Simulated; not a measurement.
# F12Dy4, PBE: a self-consistent calculation at fixed positions

Program: an electronic-structure code (development build), plane waves with its own PAW datasets. The cell is a known structure type with other elements put in, at an estimated volume. It was generated, and needn't be a real material.

## Input

Lengths are in Å, energies in eV and positions fractional. Keys for the starting density, mixing and convergence are left out.

```yaml
crystal:
  lattice:
    - [6.524993, 0.0, 0.0]
    - [0.0, 6.961795, 0.0]
    - [0.0, 0.0, 4.392072]
  atoms:
    - { symbol: F, position: [0.522, 0.25, 0.584] }
    - { symbol: F, position: [0.978, 0.75, 0.084] }
    - { symbol: F, position: [0.022, 0.25, 0.916] }
    - { symbol: F, position: [0.478, 0.75, 0.416] }
    - { symbol: Dy, position: [0.368, 0.25, 0.061], spin: 5.0 }
    - { symbol: Dy, position: [0.132, 0.75, 0.561], spin: 5.0 }
    - { symbol: Dy, position: [0.868, 0.25, 0.439], spin: 5.0 }
    - { symbol: Dy, position: [0.632, 0.75, 0.939], spin: 5.0 }
    - { symbol: F, position: [0.165, 0.066, 0.384] }
    - { symbol: F, position: [0.335, 0.934, 0.884] }
    - { symbol: F, position: [0.665, 0.434, 0.116] }
    - { symbol: F, position: [0.835, 0.566, 0.616] }
    - { symbol: F, position: [0.835, 0.934, 0.616] }
    - { symbol: F, position: [0.665, 0.066, 0.116] }
    - { symbol: F, position: [0.335, 0.566, 0.884] }
    - { symbol: F, position: [0.165, 0.434, 0.384] }
kpoints:
  mp_grid: { grid: [3, 3, 4], shift: [0.0, 0.5, 0.5] }
magnetization:
  spin_polarized: true
scf:
  occupations: { method: cold, width: 0.1964 }
hamiltonian:
  pseudopotentials: { kind: paw }
  xc: pbe
basis:
  ecutwfc: 420
```

## Result

- Free energy: -52151.3773 eV per cell, -3259.4611 eV per atom (its zero depends on the PAW datasets)
- Energy extrapolated to zero smearing: -52151.4215 eV per cell
- Valence electrons: 164
- k-points at the start of the run: 8
- Spin: collinear
- Total spin moment of the cell: about 20.0 μB

Electrons near each atom are the smooth valence density's integral over a sphere (radii in Å: F 0.96, Dy 1.40). The spheres may overlap, only waves up to 11 Å⁻¹ are summed, and the values aren't ionic charges. The spin moments are the program's own, from other spheres that don't overlap.

| Atom | Electrons | Spin moment, μB |
|---|---|---|
| F 1 | 6.73 | 0.01 |
| F 2 | 6.73 | 0.01 |
| F 3 | 6.73 | 0.01 |
| F 4 | 6.73 | 0.01 |
| Dy 5 | 17.66 | 4.89 |
| Dy 6 | 17.66 | 4.89 |
| Dy 7 | 17.66 | 4.89 |
| Dy 8 | 17.66 | 4.89 |
| F 9 | 6.75 | 0.01 |
| F 10 | 6.75 | 0.01 |
| F 11 | 6.75 | 0.01 |
| F 12 | 6.75 | 0.01 |
| F 13 | 6.75 | 0.01 |
| F 14 | 6.75 | 0.01 |
| F 15 | 6.75 | 0.01 |
| F 16 | 6.75 | 0.01 |

Long-wave Fourier components of the smooth valence density, as its integral over the cell times exp(-iG·r), in electrons:

| h k l | d, Å | Re | Im |
|---|---|---|---|
| 0 1 1 | 3.715 | -22.1 | 0.00 |
| 0 1 -1 | 3.715 | 22.1 | 0.00 |
| 1 0 1 | 3.643 | -32.9 | 0.00 |
| 1 0 -1 | 3.643 | -32.9 | 0.00 |
| 0 2 0 | 3.481 | -46.5 | 0.00 |
| 2 0 0 | 3.263 | -4.57 | 0.00 |
| 1 1 1 | 3.228 | -26.8 | 0.00 |
| 1 1 -1 | 3.228 | -26.8 | 0.00 |
| 1 -1 1 | 3.228 | 26.8 | 0.00 |
| 1 -1 -1 | 3.228 | 26.8 | 0.00 |
| 2 1 0 | 2.954 | 27.8 | 0.00 |
| 2 -1 0 | 2.954 | -27.8 | 0.00 |
| 2 0 1 | 2.619 | -4.19 | 0.00 |
| 2 0 -1 | 2.619 | 4.19 | 0.00 |

This state isn't known to be the ground state. An open f shell has many self-consistent states, and a run often ends in a higher one.
